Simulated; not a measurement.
# Na4Br2I2, PBEsol: a self-consistent calculation at fixed positions

Program: an electronic-structure code (development build), plane waves with its own PAW datasets. The cell is a known structure type with other elements put in, then strained and with its atoms displaced. It was generated, and needn't be a real material.

## Input

Lengths are in Å, energies in eV and positions fractional. Keys for the starting density, mixing and convergence are left out.

```yaml
crystal:
  lattice:
    - [7.165288, 0.160266, 0.105879]
    - [0.098286, 4.504601, 0.063191]
    - [0.109515, 0.106542, 7.33264]
  atoms:
    - { symbol: Na, position: [0.536445, 0.003757, 0.749627] }
    - { symbol: Na, position: [0.996646, 0.493101, 0.749679] }
    - { symbol: Na, position: [0.537791, 0.010358, 0.258478] }
    - { symbol: Na, position: [0.00028, 0.506289, 0.252537] }
    - { symbol: Br, position: [0.184982, 0.011108, 0.50028] }
    - { symbol: Br, position: [0.358344, 0.501532, 0.997286] }
    - { symbol: I, position: [0.682752, 0.505876, 0.503706] }
    - { symbol: I, position: [0.845281, 0.016478, 0.00099] }
kpoints:
  mp_grid: { grid: [3, 4, 3], shift: [0.5, 0.0, 0.5] }
magnetization:
  spin_polarized: false
scf:
  occupations: { method: methfessel_paxton, width: 0.0263 }
  lower_state_search: "off"
hamiltonian:
  pseudopotentials: { kind: paw }
  xc: pbesol
basis:
  ecutwfc: 420
```

## Result

- Free energy: -26251.6161 eV per cell, -3281.4520 eV per atom (its zero depends on the PAW datasets)
- Energy extrapolated to zero smearing: -26251.6161 eV per cell
- Valence electrons: 84
- k-points at the start of the run: 19
- Spin: not polarised

Electrons near each atom are the smooth valence density's integral over a sphere (radii in Å: Na 1.40, Br 1.40, I 1.40). The spheres may overlap, only waves up to 11 Å⁻¹ are summed, and the values aren't ionic charges.

| Atom | Electrons |
|---|---|
| Na 1 | 8.26 |
| Na 2 | 8.24 |
| Na 3 | 8.26 |
| Na 4 | 8.24 |
| Br 5 | 6.06 |
| Br 6 | 6.06 |
| I 7 | 15.20 |
| I 8 | 15.19 |

Long-wave Fourier components of the smooth valence density, as its integral over the cell times exp(-iG·r), in electrons:

| h k l | d, Å | Re | Im |
|---|---|---|---|
| 0 0 1 | 7.328 | -0.59 | 0.39 |
| 1 0 0 | 7.158 | 1.37 | 20.3 |
| 1 0 1 | 5.196 | 8.21 | -0.82 |
| 1 0 -1 | 5.048 | 8.68 | -0.29 |
| 0 1 0 | 4.500 | -0.07 | -1.88 |
| 1 1 0 | 3.887 | -11.8 | 1.07 |
| 0 1 1 | 3.883 | 16.0 | -1.77 |
| 0 1 -1 | 3.788 | 15.3 | -0.95 |
| 1 -1 0 | 3.737 | -13.0 | 1.96 |
| 0 0 2 | 3.664 | 3.12 | 0.35 |
| 2 0 0 | 3.579 | 11.3 | -2.99 |
| 1 1 1 | 3.491 | 6.06 | 25.6 |
| 1 1 -1 | 3.379 | 3.27 | 24.8 |
| 1 -1 -1 | 3.340 | 1.81 | 25.2 |

This state isn't known to be the ground state.
